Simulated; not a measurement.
# N4H8MnCl2, r2SCAN: a self-consistent calculation at fixed positions

Program: an electronic-structure code (development build), plane waves with its own PAW datasets. The cell is strained, with displaced atoms. It was generated, and needn't be a real material.

## Input

Lengths are in Å, energies in eV and positions fractional. Keys for the starting density, mixing and convergence are left out.

```yaml
crystal:
  lattice:
    - [4.340009, 3.910443, 0.059813]
    - [4.371573, -3.946224, 0.039774]
    - [1.054593, -0.01486, -4.045405]
  atoms:
    - { symbol: "N", position: [0.246241, 0.83697, 0.626251] }
    - { symbol: "N", position: [0.145304, 0.762563, 0.407868] }
    - { symbol: "N", position: [0.75103, 0.135509, 0.383517] }
    - { symbol: "N", position: [0.854066, 0.250101, 0.636621] }
    - { symbol: H, position: [0.337361, 0.984543, 0.465033] }
    - { symbol: H, position: [0.02045, 0.667707, 0.522673] }
    - { symbol: H, position: [0.662294, 0.011419, 0.540785] }
    - { symbol: H, position: [0.995886, 0.326457, 0.482449] }
    - { symbol: Mn, position: [0.001903, 0.002678, 0.988787] }
    - { symbol: Cl, position: [0.269935, 0.309151, 0.004504] }
    - { symbol: Cl, position: [0.724267, 0.713282, 0.011408] }
    - { symbol: H, position: [0.378011, 0.729273, 0.691348] }
    - { symbol: H, position: [0.281005, 0.620703, 0.288634] }
    - { symbol: H, position: [0.638022, 0.282819, 0.289236] }
    - { symbol: H, position: [0.721669, 0.362131, 0.681495] }
kpoints:
  mp_grid: { grid: [3, 3, 5], shift: [0.5, 0.5, 0.5] }
magnetization:
  spin_polarized: false
scf:
  occupations: { method: cold, width: 0.2562 }
  lower_state_search: "off"
hamiltonian:
  pseudopotentials: { kind: paw }
  xc: r2scan
basis:
  ecutwfc: 500
```

## Result

- Free energy: -7740.5781 eV per cell, -516.0385 eV per atom (its zero depends on the PAW datasets)
- Energy extrapolated to zero smearing: -7740.5668 eV per cell
- Valence electrons: 57
- k-points at the start of the run: 23
- Spin: not polarised

Electrons near each atom are the smooth valence density's integral over a sphere (radii in Å: N 1.02, H 0.66, Mn 1.40, Cl 1.28). The spheres may overlap, only waves up to 11 Å⁻¹ are summed, and the values aren't ionic charges.

| Atom | Electrons |
|---|---|
| N 1 | 5.69 |
| N 2 | 5.64 |
| N 3 | 5.27 |
| N 4 | 5.36 |
| H 5 | 0.81 |
| H 6 | 1.07 |
| H 7 | 0.98 |
| H 8 | 0.92 |
| Mn 9 | 14.38 |
| Cl 10 | 6.23 |
| Cl 11 | 6.24 |
| H 12 | 1.02 |
| H 13 | 0.70 |
| H 14 | 0.84 |
| H 15 | 1.04 |

Long-wave Fourier components of the smooth valence density, as its integral over the cell times exp(-iG·r), in electrons:

| h k l | d, Å | Re | Im |
|---|---|---|---|
| 0 1 0 | 5.774 | 15.0 | 0.43 |
| 1 0 0 | 5.736 | 16.7 | -0.20 |
| 1 1 0 | 4.227 | 17.6 | 0.48 |
| 0 0 1 | 4.057 | 6.52 | 1.33 |
| 1 -1 0 | 3.928 | 5.63 | 1.26 |
| 0 1 1 | 3.619 | 5.61 | -0.21 |
| 1 0 1 | 3.594 | 7.37 | 1.57 |
| 1 1 1 | 3.360 | 2.05 | 1.42 |
| 1 0 -1 | 3.088 | 5.15 | -1.05 |
| 0 1 -1 | 3.084 | 4.48 | -1.33 |
| 0 2 0 | 2.887 | -4.34 | 0.68 |
| 2 0 0 | 2.868 | -4.89 | -0.61 |
| 1 -1 -1 | 2.830 | 25.2 | 1.37 |
| 1 -1 1 | 2.815 | 24.9 | 0.15 |

This state isn't known to be the ground state.
